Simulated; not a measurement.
# IrCs2F6, PBEsol: a self-consistent calculation at fixed positions

Program: an electronic-structure code (development build), plane waves with its own PAW datasets. The cell is strained, with displaced atoms. It was generated, and needn't be a real material.

## Input

Lengths are in Å, energies in eV and positions fractional. Keys for the starting density, mixing and convergence are left out.

```yaml
crystal:
  lattice:
    - [6.466781, -0.12885, -0.135412]
    - [-3.344978, 5.620589, -0.013982]
    - [-0.108649, -0.075682, 4.911283]
  atoms:
    - { symbol: Ir, position: [0.001305, 0.001133, 0.4973] }
    - { symbol: Cs, position: [0.663664, 0.333395, 0.197399] }
    - { symbol: Cs, position: [0.336129, 0.667845, 0.796991] }
    - { symbol: F, position: [0.155188, 0.302728, 0.290241] }
    - { symbol: F, position: [0.699525, 0.847336, 0.287908] }
    - { symbol: F, position: [0.150803, 0.856673, 0.28801] }
    - { symbol: F, position: [0.297991, 0.150953, 0.717036] }
    - { symbol: F, position: [0.848495, 0.696277, 0.710254] }
    - { symbol: F, position: [0.842795, 0.139174, 0.714822] }
kpoints:
  mp_grid: { grid: [4, 3, 4], shift: [0.5, 0.5, 0.5] }
magnetization:
  spin_polarized: false
scf:
  occupations: { method: fermi_dirac }
  lower_state_search: "off"
hamiltonian:
  pseudopotentials: { kind: paw }
  xc: pbesol
basis:
  ecutwfc: 420
```

## Result

- Free energy: -27776.2434 eV per cell, -3086.2493 eV per atom (its zero depends on the PAW datasets)
- Energy extrapolated to zero smearing: -27776.1148 eV per cell
- Valence electrons: 77
- k-points at the start of the run: 24
- Spin: not polarised

Electrons near each atom are the smooth valence density's integral over a sphere (radii in Å: Ir 1.40, Cs 1.40, F 0.96). The spheres may overlap, only waves up to 11 Å⁻¹ are summed, and the values aren't ionic charges.

| Atom | Electrons |
|---|---|
| Ir 1 | 16.39 |
| Cs 2 | 6.68 |
| Cs 3 | 6.68 |
| F 4 | 6.67 |
| F 5 | 6.71 |
| F 6 | 6.67 |
| F 7 | 6.71 |
| F 8 | 6.66 |
| F 9 | 6.66 |

Long-wave Fourier components of the smooth valence density, as its integral over the cell times exp(-iG·r), in electrons:

| h k l | d, Å | Re | Im |
|---|---|---|---|
| 1 -1 0 | 5.684 | 20.0 | -0.16 |
| 0 1 0 | 5.551 | 19.4 | 0.06 |
| 1 0 0 | 5.485 | 18.6 | -0.07 |
| 0 0 1 | 4.906 | -18.8 | -0.07 |
| 1 0 -1 | 3.757 | -14.3 | 0.34 |
| 1 -1 -1 | 3.756 | -15.7 | 0.28 |
| 0 1 -1 | 3.735 | -15.5 | -0.26 |
| 1 -1 1 | 3.673 | -14.7 | -0.57 |
| 0 1 1 | 3.620 | -14.0 | -0.29 |
| 1 0 1 | 3.564 | -16.1 | -0.07 |
| 1 -2 0 | 3.269 | 7.40 | 0.35 |
| 2 -1 0 | 3.229 | 7.08 | -0.76 |
| 1 1 0 | 3.155 | 6.42 | 0.14 |
| 2 -2 0 | 2.842 | -8.74 | -0.09 |

This state isn't known to be the ground state.
